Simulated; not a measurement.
# Ca2Cl2F2, a composed functional: a self-consistent calculation at fixed positions

Program: an electronic-structure code (development build), plane waves with its own PAW datasets. The cell is strained, with displaced atoms. It was generated, and needn't be a real material.

## Input

Lengths are in Å, energies in eV and positions fractional. Keys for the starting density, mixing and convergence are left out.

```yaml
crystal:
  lattice:
    - [3.797418, 0.072844, -0.042539]
    - [0.072844, 3.846297, 0.01442]
    - [-0.074482, 0.025248, 6.728687]
  atoms:
    - { symbol: Ca, position: [0.192683, 0.287634, 0.193047] }
    - { symbol: Ca, position: [0.745286, 0.695024, 0.778852] }
    - { symbol: Cl, position: [0.249183, 0.226034, 0.635] }
    - { symbol: Cl, position: [0.712678, 0.754816, 0.359226] }
    - { symbol: F, position: [0.760191, 0.243151, 0.99748] }
    - { symbol: F, position: [0.226234, 0.773026, 0.998587] }
kpoints:
  mp_grid: { grid: [4, 3, 2], shift: [0, 0, 0] }
magnetization:
  spin_polarized: false
scf:
  occupations: { method: fermi_dirac }
hamiltonian:
  pseudopotentials: { kind: paw }
  xc:
    exchange: pbe
    correlation: pbe
    exx: { coeff: 0.46, omega: 0.212 }
basis:
  ecutwfc: 420
```

## Result

The hybrid ran on the mesh above. Its free energy and density were then corrected to a 5×5×3 mesh, by adding the change that a PBE run showed between the two meshes.

- Free energy: -7428.1092 eV per cell, -1238.0182 eV per atom (its zero depends on the PAW datasets)
- Valence electrons: 48
- k-points at the start of the run: 14
- Spin: not polarised

Electrons near each atom are the smooth valence density's integral over a sphere (radii in Å: Ca 1.40, Cl 1.28, F 0.96). The spheres may overlap, only waves up to 11 Å⁻¹ are summed, and the values aren't ionic charges.

| Atom | Electrons |
|---|---|
| Ca 1 | 8.50 |
| Ca 2 | 8.39 |
| Cl 3 | 6.34 |
| Cl 4 | 6.34 |
| F 5 | 6.83 |
| F 6 | 6.81 |

Long-wave Fourier components of the smooth valence density, as its integral over the cell times exp(-iG·r), in electrons:

| h k l | d, Å | Re | Im |
|---|---|---|---|
| 0 0 1 | 6.727 | 10.1 | 0.40 |
| 0 1 0 | 3.844 | -1.85 | -0.22 |
| 1 0 0 | 3.795 | 2.40 | 0.34 |
| 0 0 2 | 3.364 | 0.15 | -1.60 |
| 0 1 1 | 3.349 | -5.13 | -1.33 |
| 1 0 -1 | 3.337 | 7.73 | 0.75 |
| 0 1 -1 | 3.326 | 4.63 | -0.71 |
| 1 0 1 | 3.274 | -2.61 | -2.08 |
| 1 1 0 | 2.754 | -5.53 | -3.76 |
| 1 -1 0 | 2.650 | 4.50 | 0.65 |
| 1 1 -1 | 2.558 | 10.0 | -0.24 |
| 1 0 -2 | 2.546 | 10.0 | 0.55 |
| 0 1 2 | 2.542 | -6.61 | -1.06 |
| 1 1 1 | 2.539 | 12.1 | 0.23 |

This state isn't known to be the ground state.
